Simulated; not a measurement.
# F5ZrV, r2SCAN +U: a self-consistent calculation at fixed positions

Program: an electronic-structure code (development build), plane waves with its own PAW datasets. The cell is a crystal's, with a point defect. It was generated, and needn't be a real material.

## Input

Lengths are in Å, energies in eV and positions fractional. Keys for the starting density, mixing and convergence are left out.

```yaml
crystal:
  lattice:
    - [0.033145, 4.055501, 4.087815]
    - [4.122556, -0.00493, 4.125889]
    - [4.109813, 4.080832, 0.007814]
  atoms:
    - { symbol: F, position: [0.251512, 0.745799, 0.256422] }
    - { symbol: F, position: [0.236567, 0.760814, 0.754865] }
    - { symbol: F, position: [0.750595, 0.239223, 0.757281] }
    - { symbol: F, position: [0.748368, 0.258088, 0.2485] }
    - { symbol: F, position: [0.771741, 0.754982, 0.232266] }
    - { symbol: Zr, position: [0.005534, 0.98122, 0.028615] }
    - { symbol: V, position: [0.484081, 0.513286, 0.505983], spin: 2.0 }
kpoints:
  mp_grid: { grid: [4, 4, 4], shift: [0.5, 0.0, 0.0] }
magnetization:
  spin_polarized: true
scf:
  occupations: { method: methfessel_paxton, width: 0.103 }
hamiltonian:
  pseudopotentials: { kind: paw }
  xc: r2scan
  hubbard:
    projectors: all-electron-ortho-atomic
    sites: [{ species: V, l: d, u_eff: 2.49 }]
    double_counting: amf
basis:
  ecutwfc: 500
```

## Result

- Free energy: -11169.6367 eV per cell, -1595.6624 eV per atom (its zero depends on the PAW datasets)
- Energy extrapolated to zero smearing: -11169.6367 eV per cell
- Valence electrons: 60
- k-points at the start of the run: 32
- Spin: collinear
- Total spin moment of the cell: about 4.0 μB

Electrons near each atom are the smooth valence density's integral over a sphere (radii in Å: F 0.96, Zr 1.40, V 1.40). The spheres may overlap, only waves up to 11 Å⁻¹ are summed, and the values aren't ionic charges. The spin moments are the program's own, from other spheres that don't overlap.

| Atom | Electrons | Spin moment, μB |
|---|---|---|
| F 1 | 6.83 | 0.02 |
| F 2 | 6.78 | 0.03 |
| F 3 | 6.75 | 0.03 |
| F 4 | 6.76 | 0.02 |
| F 5 | 6.80 | 0.03 |
| Zr 6 | 10.38 | 0.10 |
| V 7 | 12.08 | 2.19 |

Eigenvalues of the Hubbard occupation matrices (spin up; spin down):

- V 7 3d: 0.10 0.17 0.98 0.99 0.99; 0.02 0.03 0.04 0.06 0.10

Long-wave Fourier components of the smooth valence density, as its integral over the cell times exp(-iG·r), in electrons:

| h k l | d, Å | Re | Im |
|---|---|---|---|
| 0 1 0 | 4.745 | -1.56 | 8.06 |
| 1 1 1 | 4.737 | -2.16 | 5.80 |
| 0 0 1 | 4.726 | -1.24 | -7.25 |
| 1 0 0 | 4.687 | -0.75 | 5.01 |
| 1 1 0 | 4.103 | 36.0 | 2.21 |
| 0 1 1 | 4.099 | 23.6 | -0.22 |
| 1 0 1 | 4.071 | 23.4 | -0.04 |
| 1 2 1 | 2.916 | 8.30 | 1.13 |
| 0 1 -1 | 2.900 | 8.06 | 0.57 |
| 1 1 2 | 2.896 | -2.68 | -0.86 |
| 1 0 -1 | 2.884 | 8.26 | 3.06 |
| 1 -1 0 | 2.881 | -2.61 | -0.50 |
| 2 1 1 | 2.879 | 8.23 | 1.32 |
| 1 2 0 | 2.484 | -3.49 | -3.23 |

This state isn't known to be the ground state.
